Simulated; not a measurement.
# PdHgCl6Cs2, a composed functional: a self-consistent calculation at fixed positions

Program: an electronic-structure code (development build), plane waves with its own PAW datasets. The cell is strained, with displaced atoms. It was generated, and needn't be a real material.

## Input

Lengths are in Å, energies in eV and positions fractional. Keys for the starting density, mixing and convergence are left out.

```yaml
crystal:
  lattice:
    - [0.015912, 7.508396, -0.001176]
    - [7.501416, 0.015912, -0.043583]
    - [3.790547, 3.763014, -5.483114]
  atoms:
    - { symbol: Pd, position: [0.009132, 0.008329, 0.996985] }
    - { symbol: Hg, position: [0.519523, 0.497381, 0.973738] }
    - { symbol: Cl, position: [0.286308, 0.261986, 0.451906] }
    - { symbol: Cl, position: [0.714233, 0.683884, 0.592223] }
    - { symbol: Cs, position: [0.757672, 0.223227, 0.514076] }
    - { symbol: Cs, position: [0.266259, 0.761153, 0.468519] }
    - { symbol: Cl, position: [0.223342, 0.234388, 0.999118] }
    - { symbol: Cl, position: [0.221823, 0.791019, 0.984222] }
    - { symbol: Cl, position: [0.769019, 0.775125, 0.031717] }
    - { symbol: Cl, position: [0.763003, 0.204986, 0.017567] }
kpoints:
  mp_grid: { grid: [3, 3, 4], shift: [0.0, 0.0, 0.5] }
magnetization:
  spin_polarized: false
scf:
  occupations: { method: fermi_dirac }
  lower_state_search: "off"
hamiltonian:
  pseudopotentials: { kind: paw }
  xc: { exchange: { pbe: 0.27, rpw86: 0.73 }, correlation: pbe }
basis:
  ecutwfc: 420
```

## Result

- Free energy: -38855.9675 eV per cell, -3885.5967 eV per atom (its zero depends on the PAW datasets)
- Energy extrapolated to zero smearing: -38855.9666 eV per cell
- Valence electrons: 98
- k-points at the start of the run: 18
- Spin: not polarised

Electrons near each atom are the smooth valence density's integral over a sphere (radii in Å: Pd 1.40, Hg 1.40, Cl 1.28, Cs 1.40). The spheres may overlap, only waves up to 11 Å⁻¹ are summed, and the values aren't ionic charges.

| Atom | Electrons |
|---|---|
| Pd 1 | 17.32 |
| Hg 2 | 18.70 |
| Cl 3 | 6.13 |
| Cl 4 | 6.45 |
| Cs 5 | 6.66 |
| Cs 6 | 6.66 |
| Cl 7 | 6.23 |
| Cl 8 | 6.24 |
| Cl 9 | 6.22 |
| Cl 10 | 6.23 |

Long-wave Fourier components of the smooth valence density, as its integral over the cell times exp(-iG·r), in electrons:

| h k l | d, Å | Re | Im |
|---|---|---|---|
| 0 1 1 | 6.217 | 1.45 | -4.00 |
| 1 0 1 | 6.188 | 0.15 | -0.99 |
| 1 0 0 | 6.186 | -1.20 | 1.32 |
| 0 1 0 | 6.150 | 1.91 | -1.59 |
| 0 0 1 | 5.460 | 32.6 | 2.63 |
| 1 1 1 | 5.318 | 32.1 | 1.29 |
| 1 -1 0 | 5.295 | 32.0 | -2.60 |
| 1 1 2 | 3.826 | 29.1 | 5.99 |
| 1 -1 -1 | 3.817 | 27.8 | -4.96 |
| 1 1 0 | 3.794 | 28.5 | -4.01 |
| 1 -1 1 | 3.786 | 29.6 | 1.84 |
| 2 0 1 | 3.754 | 28.3 | -4.89 |
| 0 2 1 | 3.751 | 28.1 | 5.98 |
| 0 1 2 | 3.290 | 6.33 | -6.03 |

This state isn't known to be the ground state.
